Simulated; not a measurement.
# SbSnCu2S4, a composed functional: a self-consistent calculation at fixed positions

Program: an electronic-structure code (development build), plane waves with its own PAW datasets. The cell is a known structure type with other elements put in, at an estimated volume. It was generated, and needn't be a real material.

## Input

Lengths are in Å, energies in eV and positions fractional. Keys for the starting density, mixing and convergence are left out.

```yaml
crystal:
  lattice:
    - [0.0, 5.622734, 0.0]
    - [5.622734, 0.0, 0.0]
    - [2.811367, 2.811367, -5.471781]
  atoms:
    - { symbol: Sb, position: [0.0, 0.0, 0.0] }
    - { symbol: Sn, position: [0.5, 0.5, 0.0] }
    - { symbol: Cu, position: [0.25, 0.75, 0.5] }
    - { symbol: Cu, position: [0.75, 0.25, 0.5] }
    - { symbol: S, position: [0.60342, 0.60342, 0.27356] }
    - { symbol: S, position: [0.39658, 0.87698, 0.72644] }
    - { symbol: S, position: [0.12302, 0.12302, 0.27356] }
    - { symbol: S, position: [0.87698, 0.39658, 0.72644] }
kpoints:
  mp_grid: { grid: [4, 4, 4], shift: [0.0, 0.0, 0.5] }
magnetization:
  spin_polarized: false
scf:
  occupations: { method: methfessel_paxton, width: 0.0157 }
  lower_state_search: "off"
hamiltonian:
  pseudopotentials: { kind: paw }
  xc: { exchange: r2scan, correlation: pbe }
basis:
  ecutwfc: 500
```

## Result

- Free energy: -29422.5388 eV per cell, -3677.8173 eV per atom (its zero depends on the PAW datasets)
- Energy extrapolated to zero smearing: -29422.5387 eV per cell
- Valence electrons: 91
- k-points at the start of the run: 11
- Spin: not polarised

Electrons near each atom are the smooth valence density's integral over a sphere (radii in Å: Sb 1.40, Sn 1.40, Cu 1.40, S 1.32). The spheres may overlap, only waves up to 11 Å⁻¹ are summed, and the values aren't ionic charges.

| Atom | Electrons |
|---|---|
| Sb 1 | 12.99 |
| Sn 2 | 12.35 |
| Cu 3 | 18.60 |
| Cu 4 | 18.60 |
| S 5 | 5.49 |
| S 6 | 5.49 |
| S 7 | 5.49 |
| S 8 | 5.49 |

Long-wave Fourier components of the smooth valence density, as its integral over the cell times exp(-iG·r), in electrons:

| h k l | d, Å | Re | Im |
|---|---|---|---|
| 0 0 1 | 5.472 | -13.8 | 0.00 |
| 0 1 0 | 5.001 | 0.14 | 0.00 |
| 0 1 1 | 5.001 | 0.14 | 0.00 |
| 1 0 0 | 5.001 | 0.14 | 0.00 |
| 1 0 1 | 5.001 | 0.14 | 0.00 |
| 1 1 1 | 3.976 | -11.7 | 0.00 |
| 1 -1 0 | 3.976 | -11.7 | 0.00 |
| 1 1 0 | 3.216 | 47.9 | -11.7 |
| 1 1 2 | 3.216 | 47.9 | 11.7 |
| 1 -1 1 | 3.216 | 47.9 | -11.7 |
| 1 -1 -1 | 3.216 | 47.9 | 11.7 |
| 0 1 2 | 3.060 | 1.29 | 0.00 |
| 0 1 -1 | 3.060 | 1.29 | 0.00 |
| 1 0 2 | 3.060 | 1.29 | 0.00 |

This state isn't known to be the ground state.
